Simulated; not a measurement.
# Rb4Na2Cr2F12, a composed functional: a self-consistent calculation at fixed positions

Program: an electronic-structure code (development build), plane waves with its own PAW datasets. The cell is disordered. It was generated, and needn't be a real material.

## Input

Lengths are in Å, energies in eV and positions fractional. Keys for the starting density, mixing and convergence are left out.

```yaml
crystal:
  lattice:
    - [7.871795, 0.620235, -0.988815]
    - [0.47252, 6.799709, -0.755648]
    - [-1.558188, 0.285302, 6.031431]
  atoms:
    - { symbol: Rb, position: [0.779649, 0.153065, 0.402358] }
    - { symbol: Rb, position: [0.407115, 0.500526, 0.462496] }
    - { symbol: Rb, position: [0.16032, 0.704659, 0.898296] }
    - { symbol: Rb, position: [0.740044, 0.605221, 0.136845] }
    - { symbol: Na, position: [0.708428, 0.805569, 0.667178] }
    - { symbol: Na, position: [0.206036, 0.10847, 0.264667] }
    - { symbol: Cr, position: [0.457859, 0.983449, 0.040535] }
    - { symbol: Cr, position: [0.181256, 0.113356, 0.698557] }
    - { symbol: F, position: [0.739117, 0.95978, 0.013742] }
    - { symbol: F, position: [0.99441, 0.427934, 0.509966] }
    - { symbol: F, position: [0.802926, 0.198282, 0.831134] }
    - { symbol: F, position: [0.766608, 0.427534, 0.713912] }
    - { symbol: F, position: [0.915409, 0.061972, 0.049768] }
    - { symbol: F, position: [0.057207, 0.627703, 0.456351] }
    - { symbol: F, position: [0.495054, 0.795108, 0.307291] }
    - { symbol: F, position: [0.162214, 0.328661, 0.974852] }
    - { symbol: F, position: [0.575561, 0.269381, 0.973271] }
    - { symbol: F, position: [0.388341, 0.299518, 0.031658] }
    - { symbol: F, position: [0.413796, 0.005952, 0.614062] }
    - { symbol: F, position: [0.306607, 0.369582, 0.769601] }
kpoints:
  mp_grid: { grid: [3, 3, 3], shift: [0.0, 0.0, 0.0] }
magnetization:
  spin_polarized: false
scf:
  occupations: { method: cold, width: 0.1898 }
  lower_state_search: "off"
hamiltonian:
  pseudopotentials: { kind: paw }
  xc:
    exchange: { pbe: { weight: 1.0, kappa: 1.002, mu: 0.1667 } }
    correlation: pbe
basis:
  ecutwfc: 420
```

## Result

- Free energy: -32261.4398 eV per cell, -1613.0720 eV per atom (its zero depends on the PAW datasets)
- Energy extrapolated to zero smearing: -32261.3820 eV per cell
- Valence electrons: 166
- k-points at the start of the run: 14
- Spin: not polarised

Electrons near each atom are the smooth valence density's integral over a sphere (radii in Å: Rb 1.40, Na 1.40, Cr 1.40, F 0.96). The spheres may overlap, only waves up to 11 Å⁻¹ are summed, and the values aren't ionic charges.

| Atom | Electrons |
|---|---|
| Rb 1 | 7.57 |
| Rb 2 | 7.51 |
| Rb 3 | 7.53 |
| Rb 4 | 7.54 |
| Na 5 | 8.27 |
| Na 6 | 8.39 |
| Cr 7 | 13.09 |
| Cr 8 | 13.06 |
| F 9 | 6.74 |
| F 10 | 6.67 |
| F 11 | 6.62 |
| F 12 | 6.65 |
| F 13 | 6.72 |
| F 14 | 6.67 |
| F 15 | 6.70 |
| F 16 | 6.68 |
| F 17 | 6.66 |
| F 18 | 6.76 |
| F 19 | 6.66 |
| F 20 | 6.77 |

Long-wave Fourier components of the smooth valence density, as the integral over the cell of the density times exp(-iG·r), in electrons:

| h k l | d, Å | Re | Im |
|---|---|---|---|
| 1 0 0 | 7.339 | -9.32 | -6.50 |
| 0 1 0 | 6.769 | 16.2 | -24.8 |
| 0 0 1 | 5.807 | 15.4 | 14.5 |
| 1 0 -1 | 5.637 | -16.6 | -3.39 |
| 1 1 0 | 5.366 | -23.9 | -5.45 |
| 1 -1 0 | 4.660 | 0.16 | 5.57 |
| 1 1 -1 | 4.638 | 2.93 | 17.9 |
| 0 1 -1 | 4.457 | 4.56 | -9.37 |
| 0 1 1 | 4.360 | 30.2 | -16.7 |
| 1 -1 -1 | 4.079 | 0.29 | -3.44 |
| 1 0 1 | 3.923 | -9.88 | 9.64 |
| 2 0 -1 | 3.768 | -11.1 | 22.7 |
| 2 0 0 | 3.670 | -17.4 | 2.06 |
| 2 1 -1 | 3.540 | 11.9 | -5.15 |

This state isn't known to be the ground state. Spin polarisation was switched off, and a magnetic state may lie much lower.
